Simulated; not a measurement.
# Li8P8, revPBE: a self-consistent calculation at fixed positions

Program: an electronic-structure code (development build), plane waves with its own PAW datasets. The cell is strained, with displaced atoms. It was generated, and needn't be a real material.

## Input

Lengths are in Å, energies in eV and positions fractional. Keys for the starting density, mixing and convergence are left out.

```yaml
crystal:
  lattice:
    - [5.712033, 0.007649, -0.009667]
    - [0.00677, 5.043959, 0.016953]
    - [0.74555, 0.032049, 9.21672]
  atoms:
    - { symbol: Li, position: [0.903465, 0.365603, 0.292797] }
    - { symbol: Li, position: [0.675775, 0.870842, 0.184105] }
    - { symbol: Li, position: [0.15285, 0.656382, 0.697802] }
    - { symbol: Li, position: [0.34889, 0.113569, 0.832662] }
    - { symbol: Li, position: [0.174567, 0.584528, 0.040841] }
    - { symbol: Li, position: [0.293796, 0.158864, 0.467032] }
    - { symbol: Li, position: [0.792273, 0.305709, 0.982959] }
    - { symbol: Li, position: [0.667641, 0.828461, 0.568269] }
    - { symbol: P, position: [0.032462, 0.904283, 0.27713] }
    - { symbol: P, position: [0.448974, 0.379616, 0.175918] }
    - { symbol: P, position: [0.963553, 0.151256, 0.721108] }
    - { symbol: P, position: [0.488109, 0.649451, 0.776212] }
    - { symbol: P, position: [0.242581, 0.136056, 0.117322] }
    - { symbol: P, position: [0.31571, 0.645997, 0.367239] }
    - { symbol: P, position: [0.823589, 0.844677, 0.882455] }
    - { symbol: P, position: [0.721495, 0.32917, 0.61223] }
kpoints:
  mp_grid: { grid: [3, 4, 2], shift: [0.0, 0.0, 0.5] }
magnetization:
  spin_polarized: false
scf:
  occupations: { method: fermi_dirac }
  lower_state_search: "off"
hamiltonian:
  pseudopotentials: { kind: paw }
  xc: revpbe
basis:
  ecutwfc: 420
```

## Result

- Free energy: -7710.9828 eV per cell, -481.9364 eV per atom (its zero depends on the PAW datasets)
- Energy extrapolated to zero smearing: -7710.9790 eV per cell
- Valence electrons: 64
- k-points at the start of the run: 12
- Spin: not polarised

Electrons near each atom are the smooth valence density's integral over a sphere (radii in Å: Li 1.40, P 1.39). The spheres may overlap, only waves up to 11 Å⁻¹ are summed, and the values aren't ionic charges.

| Atom | Electrons |
|---|---|
| Li 1 | 2.66 |
| Li 2 | 2.76 |
| Li 3 | 2.95 |
| Li 4 | 2.70 |
| Li 5 | 2.86 |
| Li 6 | 2.56 |
| Li 7 | 2.70 |
| Li 8 | 2.83 |
| P 9 | 4.77 |
| P 10 | 5.21 |
| P 11 | 4.96 |
| P 12 | 4.52 |
| P 13 | 5.30 |
| P 14 | 4.56 |
| P 15 | 4.52 |
| P 16 | 4.75 |

Long-wave Fourier components of the smooth valence density, as its integral over the cell times exp(-iG·r), in electrons:

| h k l | d, Å | Re | Im |
|---|---|---|---|
| 0 0 1 | 9.218 | 2.47 | 0.03 |
| 1 0 0 | 5.694 | 0.44 | -2.02 |
| 0 1 0 | 5.044 | 0.83 | -1.08 |
| 1 0 1 | 5.025 | -5.88 | -0.94 |
| 1 0 -1 | 4.682 | 6.85 | -0.20 |
| 0 0 2 | 4.609 | -9.03 | -3.04 |
| 0 1 1 | 4.437 | -0.64 | -0.42 |
| 0 1 -1 | 4.412 | 1.86 | -1.57 |
| 1 1 0 | 3.780 | 3.50 | 0.09 |
| 1 -1 0 | 3.772 | 3.44 | 2.72 |
| 1 0 2 | 3.729 | 0.17 | 2.49 |
| 1 1 1 | 3.570 | 0.55 | 3.65 |
| 1 -1 1 | 3.550 | -0.45 | -2.62 |
| 1 0 -2 | 3.452 | -3.35 | -0.69 |

This state isn't known to be the ground state.
